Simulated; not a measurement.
# Tl4Se4, a composed functional: a self-consistent calculation at fixed positions

Program: an electronic-structure code (development build), plane waves with its own PAW datasets. The cell is a known structure type with other elements put in, then strained and with its atoms displaced. It was generated, and needn't be a real material.

## Input

Lengths are in Å, energies in eV and positions fractional. Keys for the starting density, mixing and convergence are left out.

```yaml
crystal:
  lattice:
    - [-3.911803, 3.934833, 3.405159]
    - [3.987185, -3.908903, 3.461782]
    - [3.903805, 3.900905, -3.375469]
  atoms:
    - { symbol: Tl, position: [0.754657, 0.249722, 0.515824] }
    - { symbol: Tl, position: [0.24188, 0.755862, 0.471028] }
    - { symbol: Tl, position: [0.243377, 0.225069, 0.983411] }
    - { symbol: Tl, position: [0.72311, 0.71581, 0.967897] }
    - { symbol: Se, position: [0.716372, 0.209852, 0.880895] }
    - { symbol: Se, position: [0.164867, 0.299073, 0.498357] }
    - { symbol: Se, position: [0.303368, 0.806935, 0.119382] }
    - { symbol: Se, position: [0.816647, 0.645705, 0.479599] }
kpoints:
  mp_grid: { grid: [4, 4, 3], shift: [0.0, 0.5, 0.5] }
magnetization:
  spin_polarized: false
scf:
  occupations: { method: gaussian, width: 0.1253 }
  lower_state_search: "off"
hamiltonian:
  pseudopotentials: { kind: paw }
  xc:
    exchange: { pbe: { weight: 1.0, kappa: 0.836, mu: 0.2439 } }
    correlation: { pbe: { weight: 1.0, beta: 0.0679 } }
basis:
  ecutwfc: 420
```

## Result

- Free energy: -67867.2559 eV per cell, -8483.4070 eV per atom (its zero depends on the PAW datasets)
- Energy extrapolated to zero smearing: -67867.2536 eV per cell
- Valence electrons: 116
- k-points at the start of the run: 24
- Spin: not polarised

Electrons near each atom are the smooth valence density's integral over a sphere (radii in Å: Tl 1.40, Se 1.40). The spheres may overlap, only waves up to 11 Å⁻¹ are summed, and the values aren't ionic charges.

| Atom | Electrons |
|---|---|
| Tl 1 | 11.44 |
| Tl 2 | 11.35 |
| Tl 3 | 11.18 |
| Tl 4 | 11.17 |
| Se 5 | 14.99 |
| Se 6 | 14.97 |
| Se 7 | 14.99 |
| Se 8 | 15.08 |

Long-wave Fourier components of the smooth valence density, as its integral over the cell times exp(-iG·r), in electrons:

| h k l | d, Å | Re | Im |
|---|---|---|---|
| 1 -1 0 | 5.566 | -12.0 | -3.85 |
| 0 0 1 | 5.554 | -7.41 | 0.37 |
| 0 1 0 | 5.236 | -4.54 | -2.82 |
| 1 0 0 | 5.183 | 4.78 | 1.07 |
| 0 1 -1 | 5.144 | -3.41 | 2.04 |
| 1 0 -1 | 5.124 | 0.25 | -0.64 |
| 1 -1 -1 | 3.945 | 3.52 | -1.70 |
| 1 -1 1 | 3.918 | -0.25 | 3.33 |
| 1 1 -1 | 3.433 | 15.5 | -0.23 |
| 0 1 1 | 3.162 | 31.5 | 1.38 |
| 1 -2 0 | 3.158 | -29.9 | 5.96 |
| 1 0 1 | 3.143 | -32.4 | -0.50 |
| 1 -2 1 | 3.130 | 34.4 | -4.23 |
| 2 -1 0 | 3.123 | 24.7 | -1.76 |

This state isn't known to be the ground state.
